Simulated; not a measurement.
# H3NaNi, a composed functional: a self-consistent calculation at fixed positions

Program: an electronic-structure code (development build), plane waves with its own PAW datasets. The cell is a crystal's, with a point defect. It was generated, and needn't be a real material.

## Input

Lengths are in Å, energies in eV and positions fractional. Keys for the starting density, mixing and convergence are left out.

```yaml
crystal:
  lattice:
    - [3.370158, 0.013862, -0.016375]
    - [0.013862, 3.637691, 0.014913]
    - [-0.016375, 0.014913, 3.476412]
  atoms:
    - { symbol: H, position: [0.021334, 0.981115, 0.00615] }
    - { symbol: Na, position: [0.463254, 0.540976, 0.479129] }
    - { symbol: H, position: [0.48224, 0.983297, 0.033428] }
    - { symbol: Ni, position: [0.025979, 0.482024, 0.953577] }
    - { symbol: H, position: [0.990277, 0.968817, 0.512952] }
kpoints:
  mp_grid: { grid: [5, 5, 5], shift: [0.5, 0.5, 0.5] }
magnetization:
  spin_polarized: false
scf:
  occupations: { method: fermi_dirac }
  lower_state_search: "off"
hamiltonian:
  pseudopotentials: { kind: paw }
  xc: { exchange: r2scan, correlation: pbe }
basis:
  ecutwfc: 500
```

## Result

- Free energy: -7376.3093 eV per cell, -1475.2619 eV per atom (its zero depends on the PAW datasets)
- Energy extrapolated to zero smearing: -7376.2859 eV per cell
- Valence electrons: 30
- k-points at the start of the run: 63
- Spin: not polarised

Electrons near each atom are the smooth valence density's integral over a sphere (radii in Å: H 0.66, Na 1.40, Ni 1.38). The spheres may overlap, only waves up to 11 Å⁻¹ are summed, and the values aren't ionic charges.

| Atom | Electrons |
|---|---|
| H 1 | 0.57 |
| Na 2 | 8.72 |
| H 3 | 0.53 |
| Ni 4 | 17.42 |
| H 5 | 0.54 |

Long-wave Fourier components of the smooth valence density, as the integral over the cell of the density times exp(-iG·r), in electrons:

| h k l | d, Å | Re | Im |
|---|---|---|---|
| 0 1 0 | 3.638 | -19.4 | 0.49 |
| 0 0 1 | 3.476 | 7.62 | 3.15 |
| 1 0 0 | 3.370 | 8.10 | -4.05 |
| 0 1 1 | 2.524 | -4.85 | -5.77 |
| 0 1 -1 | 2.503 | -6.04 | -0.03 |
| 1 1 0 | 2.482 | -5.71 | 0.51 |
| 1 -1 0 | 2.462 | -5.96 | 5.97 |
| 1 0 -1 | 2.431 | 16.3 | -5.07 |
| 1 0 1 | 2.408 | 17.0 | 3.64 |
| 1 -1 -1 | 2.022 | -14.4 | 3.73 |
| 1 1 -1 | 2.021 | -15.7 | 4.14 |
| 1 1 1 | 2.019 | -16.1 | -3.21 |
| 1 -1 1 | 1.997 | -15.3 | -3.20 |
| 0 2 0 | 1.819 | 14.8 | 0.03 |

This state isn't known to be the ground state. Spin polarisation was switched off, and a magnetic state may lie much lower.
